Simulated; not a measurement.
# Er2Ge2Al2, PBE +U: a self-consistent calculation at fixed positions

Program: an electronic-structure code (development build), plane waves with its own PAW datasets. The cell is a known structure type with other elements put in, at an estimated volume. It was generated, and needn't be a real material.

## Input

Lengths are in Å, energies in eV and positions fractional. Keys for the starting density, mixing and convergence are left out.

```yaml
crystal:
  lattice:
    - [4.01269282, 0.0, 0.0]
    - [2.00634641, -5.17226553, 0.0]
    - [0.0, 0.0, -5.73412619]
  atoms:
    - { symbol: Er, position: [0.3058, 0.3884, 0.75], spin: 3.0 }
    - { symbol: Er, position: [0.6942, 0.6116, 0.25], spin: -3.0 }
    - { symbol: Ge, position: [0.5992, 0.8016, 0.75] }
    - { symbol: Ge, position: [0.4008, 0.1984, 0.25] }
    - { symbol: Al, position: [0.0, 0.0, 0.0] }
    - { symbol: Al, position: [0.0, 0.0, 0.5] }
kpoints:
  mp_grid: { grid: [5, 4, 3], shift: [0.0, 0.5, 0.5] }
magnetization:
  spin_polarized: true
scf:
  occupations: { method: fermi_dirac, width: 0.0425 }
hamiltonian:
  pseudopotentials: { kind: paw }
  xc: pbe
  hubbard:
    projectors: all-electron-ortho-atomic
    sites: [{ species: Er, l: f, u: 6.82, j: 0.62 }]
basis:
  ecutwfc: 420
```

## Result

- Free energy: -33843.4394 eV per cell, -5640.5732 eV per atom (its zero depends on the PAW datasets)
- Energy extrapolated to zero smearing: -33843.4347 eV per cell
- Valence electrons: 78
- k-points at the start of the run: 30 (the crystal's symmetry wasn't imposed)
- Spin: collinear
- Total spin moment of the cell: about 0.0 μB

Electrons near each atom are the smooth valence density's integral over a sphere (radii in Å: Er 1.40, Ge 1.40, Al 1.40). The spheres may overlap, only waves up to 11 Å⁻¹ are summed, and the values aren't ionic charges. The spin moments are the program's own, from other spheres that don't overlap.

| Atom | Electrons | Spin moment, μB |
|---|---|---|
| Er 1 | 19.85 | 3.03 |
| Er 2 | 19.85 | -3.03 |
| Ge 3 | 13.14 | 0.00 |
| Ge 4 | 13.13 | 0.00 |
| Al 5 | 2.17 | 0.00 |
| Al 6 | 2.17 | 0.00 |

Long-wave Fourier components of the smooth valence density, as its integral over the cell times exp(-iG·r), in electrons:

| h k l | d, Å | Re | Im |
|---|---|---|---|
| 0 1 0 | 5.172 | -17.1 | 0.00 |
| 0 1 1 | 3.841 | 0.52 | 0.00 |
| 0 1 -1 | 3.841 | -0.52 | 0.00 |
| 1 0 0 | 3.741 | -26.8 | 0.00 |
| 1 1 0 | 3.741 | -26.8 | 0.00 |
| 1 0 1 | 3.133 | 16.0 | 0.00 |
| 1 0 -1 | 3.133 | -16.0 | 0.00 |
| 1 1 1 | 3.133 | -16.0 | 0.00 |
| 1 1 -1 | 3.133 | 16.0 | 0.00 |
| 0 0 2 | 2.867 | -45.9 | -0.01 |
| 1 2 0 | 2.615 | 28.2 | 0.00 |
| 1 -1 0 | 2.615 | 28.1 | 0.00 |
| 0 2 0 | 2.586 | -9.48 | 0.00 |
| 0 1 2 | 2.508 | 13.9 | 0.00 |

This state isn't known to be the ground state. An open f shell has many self-consistent states, and a run often ends in a higher one.
